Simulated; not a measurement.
# Pd2CaYb2Co4, a composed functional: a self-consistent calculation at fixed positions

Program: an electronic-structure code (development build), plane waves with its own PAW datasets. The cell is a stack of two films. It was generated, and needn't be a real material.

## Input

Lengths are in Å, energies in eV and positions fractional. Keys for the starting density, mixing and convergence are left out.

```yaml
crystal:
  lattice:
    - [5.284242, 0.006973, 0.026531]
    - [2.003421, 4.092153, 0.003175]
    - [0.040396, -0.013573, 8.047036]
  atoms:
    - { symbol: Pd, position: [0.839646, 0.185314, 0.348135] }
    - { symbol: Pd, position: [0.683221, 0.759036, 0.119048] }
    - { symbol: Ca, position: [0.261569, 0.463854, 0.23444] }
    - { symbol: Yb, position: [0.787218, 0.948587, 0.778913] }
    - { symbol: Yb, position: [0.114953, 0.282752, 0.896317] }
    - { symbol: Co, position: [0.284362, 0.454778, 0.587111] }
    - { symbol: Co, position: [0.783143, 0.442521, 0.586394] }
    - { symbol: Co, position: [0.46195, 0.608699, 0.839608] }
    - { symbol: Co, position: [0.281122, 0.949605, 0.58673] }
kpoints:
  mp_grid: { grid: [4, 5, 3], shift: [0.0, 0.5, 0.5] }
magnetization:
  spin_polarized: false
scf:
  occupations: { method: fermi_dirac }
  lower_state_search: standard
hamiltonian:
  pseudopotentials: { kind: paw }
  xc: { exchange: r2scan, correlation: pbesol }
basis:
  ecutwfc: 500
```

## Result

- Free energy: -63986.6157 eV per cell, -7109.6240 eV per atom (its zero depends on the PAW datasets)
- Energy extrapolated to zero smearing: -63986.2877 eV per cell
- Valence electrons: 162
- k-points at the start of the run: 31
- Spin: not polarised

Electrons near each atom are the smooth valence density's integral over a sphere (radii in Å: Pd 1.40, Ca 1.40, Yb 1.40, Co 1.39). The spheres may overlap, only waves up to 11 Å⁻¹ are summed, and the values aren't ionic charges.

| Atom | Electrons |
|---|---|
| Pd 1 | 17.29 |
| Pd 2 | 17.22 |
| Ca 3 | 8.45 |
| Yb 4 | 22.22 |
| Yb 5 | 22.19 |
| Co 6 | 16.72 |
| Co 7 | 16.85 |
| Co 8 | 16.67 |
| Co 9 | 16.69 |

Long-wave Fourier components of the smooth valence density, as its integral over the cell times exp(-iG·r), in electrons:

| h k l | d, Å | Re | Im |
|---|---|---|---|
| 0 0 1 | 8.047 | -7.58 | 40.5 |
| 1 0 0 | 4.743 | 3.55 | 7.13 |
| 1 1 0 | 4.124 | -1.42 | -13.1 |
| 1 0 1 | 4.105 | 9.85 | 3.41 |
| 0 1 0 | 4.090 | -10.9 | -8.57 |
| 1 0 -1 | 4.067 | -12.8 | 7.38 |
| 0 0 2 | 4.023 | -9.52 | -2.11 |
| 1 1 1 | 3.679 | -22.4 | 1.65 |
| 1 1 -1 | 3.662 | -26.7 | 1.14 |
| 0 1 -1 | 3.651 | 4.73 | 11.8 |
| 0 1 1 | 3.641 | 0.14 | 12.4 |
| 1 0 2 | 3.084 | -1.47 | -3.91 |
| 1 0 -2 | 3.052 | 4.95 | -34.5 |
| 1 1 2 | 2.888 | -13.0 | -9.56 |

This state isn't known to be the ground state.
